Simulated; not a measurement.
# Co2F6, LDA: a self-consistent calculation at fixed positions

Program: an electronic-structure code (development build), plane waves with its own PAW datasets. The cell is a crystal's, with a point defect. It was generated, and needn't be a real material.

## Input

Lengths are in Å, energies in eV and positions fractional. Keys for the starting density, mixing and convergence are left out.

```yaml
crystal:
  lattice:
    - [5.087411, 0.165639, -0.056698]
    - [-2.175503, 4.422266, 0.035466]
    - [-2.309859, 1.520381, 4.204658]
  atoms:
    - { symbol: Co, position: [0.003333, 0.992519, 0.010976], spin: 3, spin_axis: [1.0, 0.0, 0.0] }
    - { symbol: F, position: [0.494544, 0.494466, 0.498646] }
    - { symbol: F, position: [0.756601, 0.654287, 0.25973] }
    - { symbol: Co, position: [0.75395, 0.852205, 0.647821], spin: 3, spin_axis: [-0.5, 0.86602, 0.0] }
    - { symbol: F, position: [0.759401, 0.242999, 0.860346] }
    - { symbol: F, position: [0.239304, 0.339005, 0.753011] }
    - { symbol: F, position: [0.246192, 0.139998, 0.361651] }
    - { symbol: F, position: [0.242445, 0.754733, 0.150361] }
kpoints:
  mp_grid: { grid: [4, 4, 4], shift: [0.5, 0.5, 0.0] }
magnetization:
  noncollinear: true
  spin_orbit: false
scf:
  occupations: { method: fermi_dirac }
hamiltonian:
  pseudopotentials: { kind: paw }
  xc: lda
basis:
  ecutwfc: 420
```

## Result

- Free energy: -14875.3605 eV per cell, -1859.4201 eV per atom (its zero depends on the PAW datasets)
- Energy extrapolated to zero smearing: -14875.2379 eV per cell
- Valence electrons: 76
- k-points at the start of the run: 32
- Spin: spinor wavefunctions
- Total spin moment of the cell: about (0.0, 4.5, 0.0) μB

Electrons near each atom are the smooth valence density's integral over a sphere (radii in Å: Co 1.39, F 0.96). The spheres may overlap, only waves up to 11 Å⁻¹ are summed, and the values aren't ionic charges. The spin moments are the program's own, under a smooth weight round each atom that overlaps its neighbours', so an atom can show some of a neighbour's spin and they needn't add up to the total.

| Atom | Electrons | Spin moment (x, y, z), μB |
|---|---|---|
| Co 1 | 18.53 | 0.01, 1.50, 0.00 |
| F 2 | 6.55 | 0.00, 0.33, 0.00 |
| F 3 | 6.59 | 0.00, 0.15, 0.00 |
| Co 4 | 16.30 | 0.02, 2.27, 0.00 |
| F 5 | 6.65 | 0.00, 0.22, 0.00 |
| F 6 | 6.57 | 0.00, 0.14, 0.00 |
| F 7 | 6.58 | 0.00, 0.09, 0.00 |
| F 8 | 6.68 | 0.00, 0.28, 0.00 |

Long-wave Fourier components of the smooth valence density, as the integral over the cell of the density times exp(-iG·r), in electrons:

| h k l | d, Å | Re | Im |
|---|---|---|---|
| 1 0 0 | 4.385 | 10.0 | 7.47 |
| 0 1 0 | 4.191 | 14.0 | 6.83 |
| 0 0 1 | 4.175 | 2.98 | 5.37 |
| 1 -1 -1 | 3.990 | 7.86 | -7.60 |
| 0 1 1 | 3.695 | 19.5 | -0.29 |
| 1 0 -1 | 3.682 | 32.1 | -3.94 |
| 1 -1 0 | 3.490 | 32.0 | 3.21 |
| 1 1 0 | 2.714 | 4.91 | 4.35 |
| 1 0 1 | 2.626 | 5.29 | -4.19 |
| 0 1 -1 | 2.537 | 4.72 | -5.60 |
| 2 -1 -1 | 2.529 | 16.3 | -0.86 |
| 1 -1 -2 | 2.513 | -1.38 | 3.88 |
| 1 -2 -1 | 2.456 | -1.86 | -4.40 |
| 1 1 1 | 2.308 | 7.00 | -6.84 |

This state isn't known to be the ground state.
